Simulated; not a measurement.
# La4Pb2Zn10, r2SCAN: a self-consistent calculation at fixed positions

Program: an electronic-structure code (development build), plane waves with its own PAW datasets. The cell is strained, with displaced atoms. It was generated, and needn't be a real material.

## Input

Lengths are in Å, energies in eV and positions fractional. Keys for the starting density, mixing and convergence are left out.

```yaml
crystal:
  lattice:
    - [4.697611, -0.00277, -0.052401]
    - [2.353924, -8.354214, -0.144932]
    - [0.105517, -0.129358, -9.079966]
  atoms:
    - { symbol: La, position: [0.793207, 0.41048, 0.745781] }
    - { symbol: La, position: [0.207686, 0.589301, 0.243569] }
    - { symbol: La, position: [0.996397, 0.003701, 0.9969] }
    - { symbol: La, position: [0.003071, 0.999351, 0.50427] }
    - { symbol: Pb, position: [0.46123, 0.103925, 0.754521] }
    - { symbol: Pb, position: [0.537954, 0.885887, 0.244604] }
    - { symbol: Zn, position: [0.188181, 0.621307, 0.903329] }
    - { symbol: Zn, position: [0.804133, 0.376031, 0.394363] }
    - { symbol: Zn, position: [0.809219, 0.365295, 0.10385] }
    - { symbol: Zn, position: [0.192424, 0.631536, 0.601718] }
    - { symbol: Zn, position: [0.343529, 0.317421, 0.983358] }
    - { symbol: Zn, position: [0.661774, 0.679633, 0.491373] }
    - { symbol: Zn, position: [0.643754, 0.694325, 0.019282] }
    - { symbol: Zn, position: [0.339365, 0.309315, 0.517292] }
    - { symbol: Zn, position: [0.616299, 0.789477, 0.750978] }
    - { symbol: Zn, position: [0.398341, 0.216121, 0.242807] }
kpoints:
  mp_grid: { grid: [4, 2, 2], shift: [0.5, 0.5, 0.5] }
magnetization:
  spin_polarized: false
scf:
  occupations: { method: fermi_dirac, width: 0.0131 }
  lower_state_search: "off"
hamiltonian:
  pseudopotentials: { kind: paw }
  xc: r2scan
basis:
  ecutwfc: 500
```

## Result

- Free energy: -82164.0376 eV per cell, -5135.2523 eV per atom (its zero depends on the PAW datasets)
- Energy extrapolated to zero smearing: -82164.0338 eV per cell
- Valence electrons: 192
- k-points at the start of the run: 8
- Spin: not polarised

Electrons near each atom are the smooth valence density's integral over a sphere (radii in Å: La 1.40, Pb 1.40, Zn 1.40). The spheres may overlap, only waves up to 11 Å⁻¹ are summed, and the values aren't ionic charges.

| Atom | Electrons |
|---|---|
| La 1 | 8.20 |
| La 2 | 8.21 |
| La 3 | 8.14 |
| La 4 | 8.12 |
| Pb 5 | 12.32 |
| Pb 6 | 12.30 |
| Zn 7 | 11.30 |
| Zn 8 | 11.30 |
| Zn 9 | 11.30 |
| Zn 10 | 11.29 |
| Zn 11 | 11.40 |
| Zn 12 | 11.38 |
| Zn 13 | 11.38 |
| Zn 14 | 11.33 |
| Zn 15 | 11.29 |
| Zn 16 | 11.25 |

Long-wave Fourier components of the smooth valence density, as its integral over the cell times exp(-iG·r), in electrons:

| h k l | d, Å | Re | Im |
|---|---|---|---|
| 0 0 1 | 9.075 | 1.77 | 0.25 |
| 0 1 0 | 8.350 | -21.4 | 0.07 |
| 0 1 1 | 6.234 | -11.2 | 0.86 |
| 0 1 -1 | 6.060 | 13.0 | -1.75 |
| 0 0 2 | 4.538 | 10.1 | -3.46 |
| 1 1 0 | 4.522 | -22.6 | 0.15 |
| 1 0 0 | 4.521 | -27.1 | 0.38 |
| 0 2 0 | 4.175 | -25.0 | 0.70 |
| 1 1 1 | 4.096 | -9.66 | -0.09 |
| 1 0 1 | 4.069 | 4.12 | -0.25 |
| 0 1 2 | 4.035 | -18.8 | 0.28 |
| 1 0 -1 | 4.024 | -7.20 | -1.78 |
| 1 1 -1 | 4.000 | 8.95 | 3.25 |
| 0 1 -2 | 3.940 | -21.2 | 0.51 |

This state isn't known to be the ground state.
